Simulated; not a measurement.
# La3Os2O9N, PBE: a self-consistent calculation at fixed positions

Program: an electronic-structure code (development build), plane waves with its own PAW datasets. The cell is a crystal's, with a point defect. It was generated, and needn't be a real material.

## Input

Lengths are in Å, energies in eV and positions fractional. Keys for the starting density, mixing and convergence are left out.

```yaml
crystal:
  lattice:
    - [4.117698, 4.201379, -0.043805]
    - [4.054657, -4.13875, -0.038619]
    - [3.192823, 0.028054, -6.487668]
  atoms:
    - { symbol: La, position: [0.500289, 0.493225, 0.994324] }
    - { symbol: La, position: [0.245403, 0.762595, 0.497245] }
    - { symbol: La, position: [0.748123, 0.234958, 0.499924] }
    - { symbol: Os, position: [0.126154, 0.14138, 0.825806] }
    - { symbol: Os, position: [0.871896, 0.861961, 0.175785] }
    - { symbol: O, position: [0.85932, 0.856558, 0.888384] }
    - { symbol: O, position: [0.130622, 0.14033, 0.110259] }
    - { symbol: O, position: [0.379547, 0.895289, 0.783465] }
    - { symbol: "N", position: [0.105527, 0.615921, 0.214007] }
    - { symbol: O, position: [0.628241, 0.09573, 0.210248] }
    - { symbol: O, position: [0.904923, 0.375042, 0.788164] }
    - { symbol: O, position: [0.408396, 0.400022, 0.716637] }
    - { symbol: O, position: [0.603538, 0.593262, 0.27795] }
    - { symbol: O, position: [0.165916, 0.178786, 0.525183] }
    - { symbol: O, position: [0.811667, 0.822426, 0.479643] }
kpoints:
  mp_grid: { grid: [3, 4, 3], shift: [0.0, 0.5, 0.0] }
magnetization:
  spin_polarized: false
scf:
  occupations: { method: fermi_dirac }
  lower_state_search: "off"
hamiltonian:
  pseudopotentials: { kind: paw }
  xc: pbe
basis:
  ecutwfc: 420
```

## Result

- Free energy: -47017.7722 eV per cell, -3134.5181 eV per atom (its zero depends on the PAW datasets)
- Energy extrapolated to zero smearing: -47017.6925 eV per cell
- Valence electrons: 124
- k-points at the start of the run: 18
- Spin: not polarised

Electrons near each atom are the smooth valence density's integral over a sphere (radii in Å: La 1.40, Os 1.40, O 0.95, N 1.02). The spheres may overlap, only waves up to 11 Å⁻¹ are summed, and the values aren't ionic charges.

| Atom | Electrons |
|---|---|
| La 1 | 8.08 |
| La 2 | 8.06 |
| La 3 | 8.10 |
| Os 4 | 15.22 |
| Os 5 | 15.24 |
| O 6 | 5.59 |
| O 7 | 5.64 |
| O 8 | 5.57 |
| N 9 | 4.65 |
| O 10 | 5.62 |
| O 11 | 5.64 |
| O 12 | 5.69 |
| O 13 | 5.68 |
| O 14 | 5.62 |
| O 15 | 5.62 |

Long-wave Fourier components of the smooth valence density, as its integral over the cell times exp(-iG·r), in electrons:

| h k l | d, Å | Re | Im |
|---|---|---|---|
| 0 0 1 | 6.455 | 4.23 | 1.28 |
| 1 0 0 | 5.527 | 14.0 | 1.59 |
| 0 1 0 | 5.456 | 14.7 | -1.26 |
| 1 0 1 | 5.160 | 23.4 | 0.48 |
| 0 1 1 | 5.096 | 21.2 | -1.51 |
| 1 -1 0 | 4.170 | 28.3 | 1.57 |
| 1 1 1 | 4.053 | 20.4 | -0.43 |
| 1 1 0 | 3.648 | 6.19 | -1.02 |
| 1 0 -1 | 3.630 | -13.5 | -0.38 |
| 0 1 -1 | 3.611 | -14.1 | 0.35 |
| 1 -1 1 | 3.504 | 14.8 | -0.82 |
| 1 -1 -1 | 3.501 | 16.7 | 0.60 |
| 1 0 2 | 3.326 | 0.63 | -0.13 |
| 0 1 2 | 3.308 | 0.24 | -0.73 |

This state isn't known to be the ground state.
